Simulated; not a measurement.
# Bi2S8P2, a composed functional: a self-consistent calculation at fixed positions

Program: an electronic-structure code (development build), plane waves with its own PAW datasets. The cell is a known structure type with other elements put in, at an estimated volume. It was generated, and needn't be a real material.

## Input

Lengths are in Å, energies in eV and positions fractional. Keys for the starting density, mixing and convergence are left out.

```yaml
crystal:
  lattice:
    - [5.935428, 0.0, 0.0]
    - [0.0, 5.998909, 0.0]
    - [0.0, 0.0, 9.574978]
  atoms:
    - { symbol: Bi, position: [0.5, 0.0, 0.5] }
    - { symbol: S, position: [0.2, 0.26, 0.125] }
    - { symbol: S, position: [0.8, 0.74, 0.125] }
    - { symbol: S, position: [0.2, 0.74, 0.875] }
    - { symbol: S, position: [0.8, 0.26, 0.875] }
    - { symbol: Bi, position: [0.0, 0.0, 0.0] }
    - { symbol: S, position: [0.74, 0.8, 0.63] }
    - { symbol: S, position: [0.26, 0.2, 0.63] }
    - { symbol: S, position: [0.74, 0.2, 0.37] }
    - { symbol: S, position: [0.26, 0.8, 0.37] }
    - { symbol: P, position: [0.0, 0.5, 0.0] }
    - { symbol: P, position: [0.0, 0.0, 0.5] }
kpoints:
  mp_grid: { grid: [3, 3, 2], shift: [0.0, 0.0, 0.5] }
magnetization:
  spin_polarized: false
scf:
  occupations: { method: fermi_dirac, width: 0.042 }
  lower_state_search: "off"
hamiltonian:
  pseudopotentials: { kind: paw }
  xc:
    exchange: { pbe: { weight: 1.0, kappa: 1.072, mu: 0.1995 } }
    correlation: pbe
total_charge: -1
basis:
  ecutwfc: 420
```

## Result

- Free energy: -33426.6350 eV per cell, -2785.5529 eV per atom (its zero depends on the PAW datasets)
- Energy extrapolated to zero smearing: -33426.6082 eV per cell
- Valence electrons: 89
- k-points at the start of the run: 4
- Spin: not polarised

Electrons near each atom are the smooth valence density's integral over a sphere (radii in Å: Bi 1.40, S 1.32, P 1.39). The spheres may overlap, only waves up to 11 Å⁻¹ are summed, and the values aren't ionic charges.

| Atom | Electrons |
|---|---|
| Bi 1 | 13.59 |
| S 2 | 5.50 |
| S 3 | 5.50 |
| S 4 | 5.50 |
| S 5 | 5.50 |
| Bi 6 | 13.46 |
| S 7 | 5.49 |
| S 8 | 5.49 |
| S 9 | 5.49 |
| S 10 | 5.49 |
| P 11 | 4.90 |
| P 12 | 4.58 |

Long-wave Fourier components of the smooth valence density, as its integral over the cell times exp(-iG·r), in electrons:

| h k l | d, Å | Re | Im |
|---|---|---|---|
| 0 0 1 | 9.575 | 0.57 | 0.00 |
| 0 1 0 | 5.999 | 29.4 | 0.00 |
| 1 0 0 | 5.935 | 12.2 | 0.00 |
| 0 1 1 | 5.084 | -11.3 | 0.00 |
| 0 1 -1 | 5.084 | -11.3 | 0.00 |
| 1 0 1 | 5.045 | 27.5 | 0.00 |
| 1 0 -1 | 5.045 | 27.5 | 0.00 |
| 0 0 2 | 4.787 | 27.6 | 0.00 |
| 1 1 0 | 4.219 | -0.54 | 0.00 |
| 1 -1 0 | 4.219 | -0.54 | 0.00 |
| 1 1 1 | 3.861 | 14.5 | -0.27 |
| 1 1 -1 | 3.861 | 14.5 | 0.27 |
| 1 -1 1 | 3.861 | 14.5 | 0.27 |
| 1 -1 -1 | 3.861 | 14.5 | -0.27 |

This state isn't known to be the ground state.
